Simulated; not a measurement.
# Cu2Au6, ωPBEh: a self-consistent calculation at fixed positions

Program: an electronic-structure code (development build), plane waves with its own PAW datasets. The cell is strained, with displaced atoms. It was generated, and needn't be a real material.

## Input

Lengths are in Å, energies in eV and positions fractional. Keys for the starting density, mixing and convergence are left out.

```yaml
crystal:
  lattice:
    - [7.838525, 0.002496, 0.165595]
    - [0.001248, 4.079105, -0.044252]
    - [0.082797, -0.044252, 3.931496]
  atoms:
    - { symbol: Cu, position: [0.011605, 0.039295, 0.077496] }
    - { symbol: Cu, position: [0.487704, 0.977757, 0.975435] }
    - { symbol: Au, position: [0.963301, 0.439392, 0.550494] }
    - { symbol: Au, position: [0.484223, 0.505087, 0.589838] }
    - { symbol: Au, position: [0.224171, 0.014014, 0.487148] }
    - { symbol: Au, position: [0.737991, 0.006007, 0.566799] }
    - { symbol: Au, position: [0.25376, 0.51668, 0.012315] }
    - { symbol: Au, position: [0.729179, 0.493216, 0.050285] }
kpoints:
  mp_grid: { grid: [2, 3, 3], shift: [0, 0, 0] }
magnetization:
  spin_polarized: false
scf:
  occupations: { method: fermi_dirac }
hamiltonian:
  pseudopotentials: { kind: paw }
  xc: wpbeh
basis:
  ecutwfc: 420
```

## Result

The hybrid ran on the mesh above. Its free energy and density were then corrected to a 3×5×5 mesh, by adding the change that a PBE run showed between the two meshes.

- Free energy: -92091.7176 eV per cell, -11511.4647 eV per atom (its zero depends on the PAW datasets)
- Valence electrons: 152
- k-points at the start of the run: 10
- Spin: not polarised

Electrons near each atom are the smooth valence density's integral over a sphere (radii in Å: Cu 1.40, Au 1.40). The spheres may overlap, only waves up to 11 Å⁻¹ are summed, and the values aren't ionic charges.

| Atom | Electrons |
|---|---|
| Cu 1 | 18.72 |
| Cu 2 | 18.73 |
| Au 3 | 18.11 |
| Au 4 | 18.16 |
| Au 5 | 17.97 |
| Au 6 | 18.04 |
| Au 7 | 18.06 |
| Au 8 | 17.98 |

Long-wave Fourier components of the smooth valence density, as its integral over the cell times exp(-iG·r), in electrons:

| h k l | d, Å | Re | Im |
|---|---|---|---|
| 1 0 0 | 7.833 | -1.56 | -0.42 |
| 0 1 0 | 4.078 | 4.14 | -7.55 |
| 0 0 1 | 3.928 | 5.31 | 6.07 |
| 2 0 0 | 3.917 | 3.24 | -0.42 |
| 1 1 0 | 3.619 | 6.56 | -15.1 |
| 1 -1 0 | 3.615 | 1.75 | 7.87 |
| 1 0 1 | 3.572 | -10.0 | -16.6 |
| 1 0 -1 | 3.454 | -1.94 | 8.97 |
| 0 1 -1 | 2.861 | 3.26 | 10.2 |
| 2 0 1 | 2.834 | 2.45 | 1.73 |
| 2 1 0 | 2.827 | 8.16 | -13.7 |
| 2 -1 0 | 2.823 | 7.37 | -5.28 |
| 0 1 1 | 2.799 | 1.85 | -0.96 |
| 2 0 -1 | 2.717 | 11.5 | -8.01 |

This state isn't known to be the ground state.
